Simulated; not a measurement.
# K2OsCl6, r2SCAN: a self-consistent calculation at fixed positions

Program: an electronic-structure code (development build), plane waves with its own PAW datasets. The cell is strained, with displaced atoms. It was generated, and needn't be a real material.

## Input

Lengths are in Å, energies in eV and positions fractional. Keys for the starting density, mixing and convergence are left out.

```yaml
crystal:
  lattice:
    - [0.01605, 4.760898, 4.886429]
    - [4.886201, 0.012123, 4.890357]
    - [4.924875, 4.8035, -0.026552]
  atoms:
    - { symbol: K, position: [0.299115, 0.253438, 0.22814] }
    - { symbol: K, position: [0.798897, 0.735377, 0.741526] }
    - { symbol: Os, position: [0.009949, 0.060328, 0.995908] }
    - { symbol: Cl, position: [0.753913, 0.256148, 0.24832] }
    - { symbol: Cl, position: [0.21529, 0.797508, 0.235045] }
    - { symbol: Cl, position: [0.278942, 0.708424, 0.745833] }
    - { symbol: Cl, position: [0.763663, 0.246518, 0.770327] }
    - { symbol: Cl, position: [0.245093, 0.241355, 0.75074] }
    - { symbol: Cl, position: [0.773147, 0.752345, 0.282388] }
kpoints:
  mp_grid: { grid: [3, 3, 3], shift: [0.0, 0.5, 0.0] }
magnetization:
  spin_polarized: false
scf:
  occupations: { method: fermi_dirac }
  lower_state_search: "off"
hamiltonian:
  pseudopotentials: { kind: paw }
  xc: r2scan
basis:
  ecutwfc: 500
```

## Result

- Free energy: -20993.8275 eV per cell, -2332.6475 eV per atom (its zero depends on the PAW datasets)
- Energy extrapolated to zero smearing: -20993.6786 eV per cell
- Valence electrons: 76
- k-points at the start of the run: 14
- Spin: not polarised

Electrons near each atom are the smooth valence density's integral over a sphere (radii in Å: K 1.40, Os 1.40, Cl 1.28). The spheres may overlap, only waves up to 11 Å⁻¹ are summed, and the values aren't ionic charges.

| Atom | Electrons |
|---|---|
| K 1 | 7.80 |
| K 2 | 7.80 |
| Os 3 | 15.25 |
| Cl 4 | 6.33 |
| Cl 5 | 6.40 |
| Cl 6 | 6.16 |
| Cl 7 | 6.29 |
| Cl 8 | 6.49 |
| Cl 9 | 6.19 |

Long-wave Fourier components of the smooth valence density, as the integral over the cell of the density times exp(-iG·r), in electrons:

| h k l | d, Å | Re | Im |
|---|---|---|---|
| 0 0 1 | 5.651 | 13.9 | 0.49 |
| 1 1 1 | 5.610 | 15.1 | -5.54 |
| 0 1 0 | 5.591 | 11.9 | -5.06 |
| 1 0 0 | 5.584 | 15.0 | -0.61 |
| 1 1 0 | 4.902 | 9.02 | -1.95 |
| 0 1 1 | 4.897 | 8.78 | -10.2 |
| 1 0 1 | 4.776 | 9.92 | -0.71 |
| 1 0 -1 | 3.472 | 12.1 | -4.08 |
| 1 2 1 | 3.457 | 10.1 | -11.0 |
| 1 1 2 | 3.439 | 11.8 | -6.27 |
| 0 1 -1 | 3.431 | 12.4 | -4.01 |
| 2 1 1 | 3.410 | 11.3 | -8.77 |
| 1 -1 0 | 3.400 | 12.6 | -1.06 |
| 0 1 2 | 2.961 | 8.19 | -2.59 |

This state isn't known to be the ground state.
